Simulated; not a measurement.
# Ge4Ba, r2SCAN: a self-consistent calculation at fixed positions

Program: an electronic-structure code (development build), plane waves with its own PAW datasets. The cell is a known structure type with other elements put in, then strained and with its atoms displaced. It was generated, and needn't be a real material.

## Input

Lengths are in Å, energies in eV and positions fractional. Keys for the starting density, mixing and convergence are left out.

```yaml
crystal:
  lattice:
    - [-0.014364, 4.424043, 0.010531]
    - [4.404898, -0.014364, -0.016997]
    - [2.215414, 2.192357, -5.357952]
  atoms:
    - { symbol: Ge, position: [0.6785, 0.26213, 0.534383] }
    - { symbol: Ge, position: [0.247103, 0.767998, 0.493502] }
    - { symbol: Ge, position: [0.390916, 0.430338, 0.24471] }
    - { symbol: Ge, position: [0.595403, 0.618701, 0.752171] }
    - { symbol: Ba, position: [0.004134, 0.969698, 0.015709] }
kpoints:
  mp_grid: { grid: [5, 5, 4], shift: [0.5, 0.5, 0.5] }
magnetization:
  spin_polarized: false
scf:
  occupations: { method: fermi_dirac }
  lower_state_search: "off"
hamiltonian:
  pseudopotentials: { kind: paw }
  xc: r2scan
basis:
  ecutwfc: 500
```

## Result

- Free energy: -23175.9778 eV per cell, -4635.1956 eV per atom (its zero depends on the PAW datasets)
- Energy extrapolated to zero smearing: -23175.9436 eV per cell
- Valence electrons: 66
- k-points at the start of the run: 50
- Spin: not polarised

Electrons near each atom are the smooth valence density's integral over a sphere (radii in Å: Ge 1.40, Ba 1.40). The spheres may overlap, only waves up to 11 Å⁻¹ are summed, and the values aren't ionic charges.

| Atom | Electrons |
|---|---|
| Ge 1 | 13.11 |
| Ge 2 | 13.06 |
| Ge 3 | 13.16 |
| Ge 4 | 13.20 |
| Ba 5 | 7.46 |

Long-wave Fourier components of the smooth valence density, as its integral over the cell times exp(-iG·r), in electrons:

| h k l | d, Å | Re | Im |
|---|---|---|---|
| 0 0 1 | 5.355 | -16.8 | 1.44 |
| 1 0 0 | 4.096 | -17.3 | -2.04 |
| 0 1 1 | 4.085 | -5.13 | 1.95 |
| 1 0 1 | 4.082 | -6.66 | -1.14 |
| 0 1 0 | 4.063 | -12.8 | 3.83 |
| 1 -1 0 | 3.131 | 4.61 | -3.20 |
| 1 1 1 | 3.111 | 2.67 | -2.68 |
| 1 0 -1 | 2.784 | 19.5 | 2.55 |
| 0 1 2 | 2.784 | 13.5 | -0.85 |
| 1 0 2 | 2.772 | 17.8 | 0.32 |
| 0 1 -1 | 2.763 | 9.84 | -0.78 |
| 1 -1 -1 | 2.713 | 18.0 | 6.57 |
| 1 -1 1 | 2.693 | 21.5 | 3.77 |
| 1 1 2 | 2.693 | 15.7 | -0.27 |

This state isn't known to be the ground state.
